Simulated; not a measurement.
# Cr4O6, a composed functional: a self-consistent calculation at fixed positions

Program: an electronic-structure code (development build), plane waves with its own PAW datasets. The cell is strained, with displaced atoms. It was generated, and needn't be a real material.

## Input

Lengths are in Å, energies in eV and positions fractional. Keys for the starting density, mixing and convergence are left out.

```yaml
crystal:
  lattice:
    - [5.4615191, 0.01271865, 0.07128549]
    - [3.14301315, 4.49416531, 0.05165999]
    - [3.19076855, 1.65281444, 4.16374152]
  atoms:
    - { symbol: Cr, position: [0.12727098, 0.09463952, 0.10514622] }
    - { symbol: Cr, position: [0.40383339, 0.39715445, 0.38041086] }
    - { symbol: Cr, position: [0.90238061, 0.90192949, 0.8961789] }
    - { symbol: Cr, position: [0.59571766, 0.63653065, 0.58221493] }
    - { symbol: O, position: [0.69221821, 0.81443091, 0.23924404] }
    - { symbol: O, position: [0.25696716, 0.70174526, 0.80786499] }
    - { symbol: O, position: [0.79593144, 0.25991815, 0.70584531] }
    - { symbol: O, position: [0.29322787, 0.20679983, 0.76350304] }
    - { symbol: O, position: [0.74894161, 0.29141429, 0.20669236] }
    - { symbol: O, position: [0.20778316, 0.7304154, 0.33023419] }
kpoints:
  mp_grid: { grid: [4, 4, 5], shift: [0.0, 0.5, 0.0] }
magnetization:
  spin_polarized: false
scf:
  occupations: { method: fermi_dirac }
  lower_state_search: "off"
hamiltonian:
  pseudopotentials: { kind: paw }
  xc:
    exchange: { pbe: { weight: 1.0, kappa: 0.852, mu: 0.1762 } }
    correlation: pbesol
total_charge: 2
basis:
  ecutwfc: 420
```

## Result

- Free energy: -16868.7736 eV per cell, -1686.8774 eV per atom (its zero depends on the PAW datasets)
- Energy extrapolated to zero smearing: -16868.6758 eV per cell
- Valence electrons: 90
- k-points at the start of the run: 40
- Spin: not polarised

Electrons near each atom are the smooth valence density's integral over a sphere (radii in Å: Cr 1.40, O 0.95). The spheres may overlap, only waves up to 11 Å⁻¹ are summed, and the values aren't ionic charges.

| Atom | Electrons |
|---|---|
| Cr 1 | 17.58 |
| Cr 2 | 18.13 |
| Cr 3 | 18.07 |
| Cr 4 | 18.01 |
| O 5 | 6.58 |
| O 6 | 6.38 |
| O 7 | 6.11 |
| O 8 | 6.36 |
| O 9 | 6.30 |
| O 10 | 6.34 |

Long-wave Fourier components of the smooth valence density, as its integral over the cell times exp(-iG·r), in electrons:

| h k l | d, Å | Re | Im |
|---|---|---|---|
| 1 1 1 | 4.660 | 0.30 | 0.88 |
| 0 1 0 | 4.163 | 1.69 | 1.54 |
| 1 0 0 | 4.128 | -2.09 | -1.71 |
| 0 0 1 | 4.118 | -0.06 | -1.80 |
| 1 0 1 | 3.711 | 19.9 | 1.34 |
| 0 1 1 | 3.697 | 19.4 | -1.18 |
| 1 1 0 | 3.636 | 18.7 | -0.51 |
| 1 1 2 | 2.727 | -36.9 | 1.36 |
| 1 2 1 | 2.723 | -38.2 | 3.03 |
| 2 1 1 | 2.709 | -37.3 | 2.74 |
| 1 -1 0 | 2.523 | 23.7 | 1.38 |
| 0 1 -1 | 2.499 | 24.8 | -3.51 |
| 1 0 -1 | 2.479 | 23.6 | -3.33 |
| 2 1 2 | 2.359 | 1.02 | 4.31 |

This state isn't known to be the ground state.
